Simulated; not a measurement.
# NSnCa3, PBE: a self-consistent calculation at fixed positions

Program: an electronic-structure code (development build), plane waves with its own PAW datasets. The cell matches entry 1527235 of the Crystallography Open Database, at 1.023 times its volume per atom.

## Input

Lengths are in Å, energies in eV and positions fractional. Keys for the starting density, mixing and convergence are left out.

```yaml
crystal:
  lattice:
    - [4.983299, 0.0, 0.0]
    - [0.0, 4.983299, 0.0]
    - [0.0, 0.0, 4.983299]
  atoms:
    - { symbol: "N", position: [0.0, 0.0, 0.0] }
    - { symbol: Sn, position: [0.5, 0.5, 0.5] }
    - { symbol: Ca, position: [0.0, 0.5, 0.5] }
    - { symbol: Ca, position: [0.5, 0.0, 0.5] }
    - { symbol: Ca, position: [0.5, 0.5, 0.0] }
kpoints:
  mp_grid: { grid: [4, 4, 4], shift: [0.0, 0.0, 0.0] }
magnetization:
  spin_polarized: false
scf:
  occupations: { method: fermi_dirac }
  lower_state_search: "off"
hamiltonian:
  pseudopotentials: { kind: paw }
  xc: pbe
basis:
  ecutwfc: 420
```

## Result

- Free energy: -11850.8313 eV per cell, -2370.1663 eV per atom (its zero depends on the PAW datasets)
- Energy extrapolated to zero smearing: -11850.7801 eV per cell
- Valence electrons: 49
- k-points at the start of the run: 10
- Spin: not polarised

Electrons near each atom are the smooth valence density's integral over a sphere (radii in Å: N 1.02, Sn 1.40, Ca 1.40). The spheres may overlap, only waves up to 11 Å⁻¹ are summed, and the values aren't ionic charges.

| Atom | Electrons |
|---|---|
| N 1 | 4.25 |
| Sn 2 | 13.20 |
| Ca 3 | 8.78 |
| Ca 4 | 8.78 |
| Ca 5 | 8.78 |

Long-wave Fourier components of the smooth valence density, as its integral over the cell times exp(-iG·r), in electrons:

| h k l | d, Å | Re | Im |
|---|---|---|---|
| 0 0 1 | 4.983 | -14.6 | 0.00 |
| 0 1 0 | 4.983 | -14.6 | 0.00 |
| 1 0 0 | 4.983 | -14.6 | 0.00 |
| 0 1 1 | 3.524 | 7.06 | 0.00 |
| 0 1 -1 | 3.524 | 7.06 | 0.00 |
| 1 0 1 | 3.524 | 7.06 | 0.00 |
| 1 0 -1 | 3.524 | 7.06 | 0.00 |
| 1 1 0 | 3.524 | 7.06 | 0.00 |
| 1 -1 0 | 3.524 | 7.06 | 0.00 |
| 1 1 1 | 2.877 | 11.6 | 0.00 |
| 1 1 -1 | 2.877 | 11.6 | 0.00 |
| 1 -1 1 | 2.877 | 11.6 | 0.00 |
| 1 -1 -1 | 2.877 | 11.6 | 0.00 |
| 0 0 2 | 2.492 | 23.6 | 0.00 |

This state isn't known to be the ground state.
